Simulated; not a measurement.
# RuMn3N, r2SCAN50: a self-consistent calculation at fixed positions

Program: an electronic-structure code (development build), plane waves with its own PAW datasets. The cell is a known structure type with other elements put in, at an estimated volume. It was generated, and needn't be a real material.

## Input

Lengths are in Å, energies in eV and positions fractional. Keys for the starting density, mixing and convergence are left out.

```yaml
crystal:
  lattice:
    - [3.863917, 0.0, 0.0]
    - [0.0, 3.863917, 0.0]
    - [0.0, 0.0, 3.863917]
  atoms:
    - { symbol: Ru, position: [0.0, 0.0, 0.0], spin: 2.0 }
    - { symbol: Mn, position: [0.0, 0.5, 0.5], spin: 4.5 }
    - { symbol: Mn, position: [0.5, 0.0, 0.5], spin: 4.5 }
    - { symbol: Mn, position: [0.5, 0.5, 0.0], spin: 4.5 }
    - { symbol: "N", position: [0.5, 0.5, 0.5] }
kpoints:
  mp_grid: { grid: [5, 5, 5], shift: [0, 0, 0] }
magnetization:
  spin_polarized: true
scf:
  occupations: { method: gaussian, width: 0.024 }
hamiltonian:
  pseudopotentials: { kind: paw }
  xc: r2scan50
basis:
  ecutwfc: 500
```

## Result

- Free energy: -17977.5040 eV per cell, -3595.5008 eV per atom (its zero depends on the PAW datasets)
- Energy extrapolated to zero smearing: -17977.5040 eV per cell
- Valence electrons: 66
- k-points at the start of the run: 10
- Spin: collinear
- Total spin moment of the cell: about 14.0 μB

Electrons near each atom are the smooth valence density's integral over a sphere (radii in Å: Ru 1.40, Mn 1.40, N 1.02). The spheres may overlap, only waves up to 11 Å⁻¹ are summed, and the values aren't ionic charges. The spin moments are the program's own, from other spheres that don't overlap.

| Atom | Electrons | Spin moment, μB |
|---|---|---|
| Ru 1 | 15.37 | 1.66 |
| Mn 2 | 14.99 | 3.70 |
| Mn 3 | 14.99 | 3.70 |
| Mn 4 | 14.99 | 3.70 |
| N 5 | 5.40 | -0.19 |

Long-wave Fourier components of the smooth valence density, as its integral over the cell times exp(-iG·r), in electrons:

| h k l | d, Å | Re | Im |
|---|---|---|---|
| 0 0 1 | 3.864 | -3.96 | 0.00 |
| 0 1 0 | 3.864 | -3.96 | 0.00 |
| 1 0 0 | 3.864 | -3.96 | 0.00 |
| 0 1 1 | 2.732 | 2.30 | 0.00 |
| 0 1 -1 | 2.732 | 2.30 | 0.00 |
| 1 0 1 | 2.732 | 2.30 | 0.00 |
| 1 0 -1 | 2.732 | 2.30 | 0.00 |
| 1 1 0 | 2.732 | 2.30 | 0.00 |
| 1 -1 0 | 2.732 | 2.30 | 0.00 |
| 1 1 1 | 2.231 | 29.3 | 0.00 |
| 1 1 -1 | 2.231 | 29.3 | 0.00 |
| 1 -1 1 | 2.231 | 29.3 | 0.00 |
| 1 -1 -1 | 2.231 | 29.3 | 0.00 |
| 0 0 2 | 1.932 | 29.4 | 0.00 |

This state isn't known to be the ground state.
